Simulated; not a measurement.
# S4F2, PBE0: a self-consistent calculation at fixed positions

Program: an electronic-structure code (development build), plane waves with its own PAW datasets. The cell is a known structure type with other elements put in, then strained and with its atoms displaced. It was generated, and needn't be a real material.

## Input

Lengths are in Å, energies in eV and positions fractional. Keys for the starting density, mixing and convergence are left out.

```yaml
crystal:
  lattice:
    - [3.58901, -0.012483, 0.027573]
    - [-0.012483, 3.652315, 0.002964]
    - [0.056337, 0.006057, 7.251247]
  atoms:
    - { symbol: S, position: [0.07225, 0.963975, 0.997129] }
    - { symbol: S, position: [0.513186, 0.552222, 0.990598] }
    - { symbol: S, position: [0.553361, 0.967871, 0.616359] }
    - { symbol: S, position: [0.98091, 0.428098, 0.346515] }
    - { symbol: F, position: [0.518343, 0.028701, 0.287724] }
    - { symbol: F, position: [0.951852, 0.491935, 0.752935] }
kpoints:
  mp_grid: { grid: [3, 3, 2], shift: [0, 0, 0] }
magnetization:
  spin_polarized: false
scf:
  occupations: { method: fermi_dirac, width: 0.0592 }
hamiltonian:
  pseudopotentials: { kind: paw }
  xc: pbe0
basis:
  ecutwfc: 420
```

## Result

The hybrid ran on the mesh above. Its free energy and density were then corrected to a 5×5×3 mesh, by adding the change that a PBE run showed between the two meshes.

- Free energy: -5214.3064 eV per cell, -869.0511 eV per atom (its zero depends on the PAW datasets)
- Valence electrons: 38
- k-points at the start of the run: 10
- Spin: not polarised

Electrons near each atom are the smooth valence density's integral over a sphere (radii in Å: S 1.32, F 0.96). The spheres may overlap, only waves up to 11 Å⁻¹ are summed, and the values aren't ionic charges.

| Atom | Electrons |
|---|---|
| S 1 | 5.04 |
| S 2 | 5.04 |
| S 3 | 4.60 |
| S 4 | 4.63 |
| F 5 | 6.62 |
| F 6 | 6.63 |

Long-wave Fourier components of the smooth valence density, as its integral over the cell times exp(-iG·r), in electrons:

| h k l | d, Å | Re | Im |
|---|---|---|---|
| 0 0 1 | 7.251 | 1.95 | -0.16 |
| 0 1 0 | 3.652 | 0.19 | -0.31 |
| 0 0 2 | 3.625 | -5.64 | 3.04 |
| 1 0 0 | 3.589 | -0.23 | 2.66 |
| 0 1 1 | 3.264 | -3.99 | -5.34 |
| 0 1 -1 | 3.260 | 0.16 | 9.45 |
| 1 0 1 | 3.236 | 0.16 | 4.85 |
| 1 0 -1 | 3.197 | 2.73 | -8.84 |
| 0 1 2 | 2.575 | 2.82 | 1.15 |
| 0 1 -2 | 2.571 | 0.06 | 3.57 |
| 1 0 2 | 2.570 | -1.19 | -1.66 |
| 1 -1 0 | 2.569 | -9.65 | -0.79 |
| 1 1 0 | 2.551 | -9.16 | -2.18 |
| 1 0 -2 | 2.531 | -1.37 | -3.45 |

This state isn't known to be the ground state.
